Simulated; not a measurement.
# ScO2Cu, a composed functional: a self-consistent calculation at fixed positions

Program: an electronic-structure code (development build), plane waves with its own PAW datasets. The cell matches entry 1539824 of the Crystallography Open Database, at 1.037 times its volume per atom.

## Input

Lengths are in Å, energies in eV and positions fractional. Keys for the starting density, mixing and convergence are left out.

```yaml
crystal:
  lattice:
    - [1.627524, 2.81895, 0.0]
    - [-1.627524, 2.81895, 0.0]
    - [-1.627524, 0.939647, 5.76639]
  atoms:
    - { symbol: Sc, position: [0.5, 0.0, 0.5] }
    - { symbol: O, position: [0.1052, 0.7896, 0.3156] }
    - { symbol: O, position: [0.8948, 0.2104, 0.6844] }
    - { symbol: Cu, position: [0.0, 0.0, 0.0] }
kpoints:
  mp_grid: { grid: [6, 7, 3], shift: [0.5, 0.0, 0.0] }
magnetization:
  spin_polarized: false
scf:
  occupations: { method: methfessel_paxton, width: 0.1698 }
  lower_state_search: "off"
hamiltonian:
  pseudopotentials: { kind: paw }
  xc:
    exchange: { pbe: { weight: 1.0, kappa: 1.113, mu: 0.1244 } }
    correlation: { pbe: { weight: 1.0, beta: 0.0313 } }
basis:
  ecutwfc: 420
```

## Result

- Free energy: -9840.8154 eV per cell, -2460.2038 eV per atom (its zero depends on the PAW datasets)
- Energy extrapolated to zero smearing: -9840.8154 eV per cell
- Valence electrons: 42
- k-points at the start of the run: 63
- Spin: not polarised

Electrons near each atom are the smooth valence density's integral over a sphere (radii in Å: Sc 1.40, O 0.95, Cu 1.40). The spheres may overlap, only waves up to 11 Å⁻¹ are summed, and the values aren't ionic charges.

| Atom | Electrons |
|---|---|
| Sc 1 | 9.82 |
| O 2 | 5.73 |
| O 3 | 5.73 |
| Cu 4 | 19.06 |

Long-wave Fourier components of the smooth valence density, as its integral over the cell times exp(-iG·r), in electrons:

| h k l | d, Å | Re | Im |
|---|---|---|---|
| 0 0 1 | 5.766 | 3.91 | 0.00 |
| 0 0 2 | 2.883 | 14.5 | 0.00 |
| 0 1 1 | 2.782 | 14.9 | 0.00 |
| 1 1 0 | 2.782 | 14.9 | 0.00 |
| 1 0 0 | 2.782 | 14.9 | 0.00 |
| 0 1 0 | 2.680 | 21.4 | 0.00 |
| 1 1 1 | 2.680 | 21.4 | 0.00 |
| 1 0 -1 | 2.680 | 21.4 | 0.00 |
| 1 1 -1 | 2.362 | 11.3 | 0.00 |
| 0 1 2 | 2.362 | 11.3 | 0.00 |
| 1 0 1 | 2.362 | 11.3 | 0.00 |
| 0 1 -1 | 2.185 | 0.88 | 0.00 |
| 1 0 -2 | 2.185 | 0.88 | 0.00 |
| 1 1 2 | 2.185 | 0.88 | 0.00 |

This state isn't known to be the ground state.
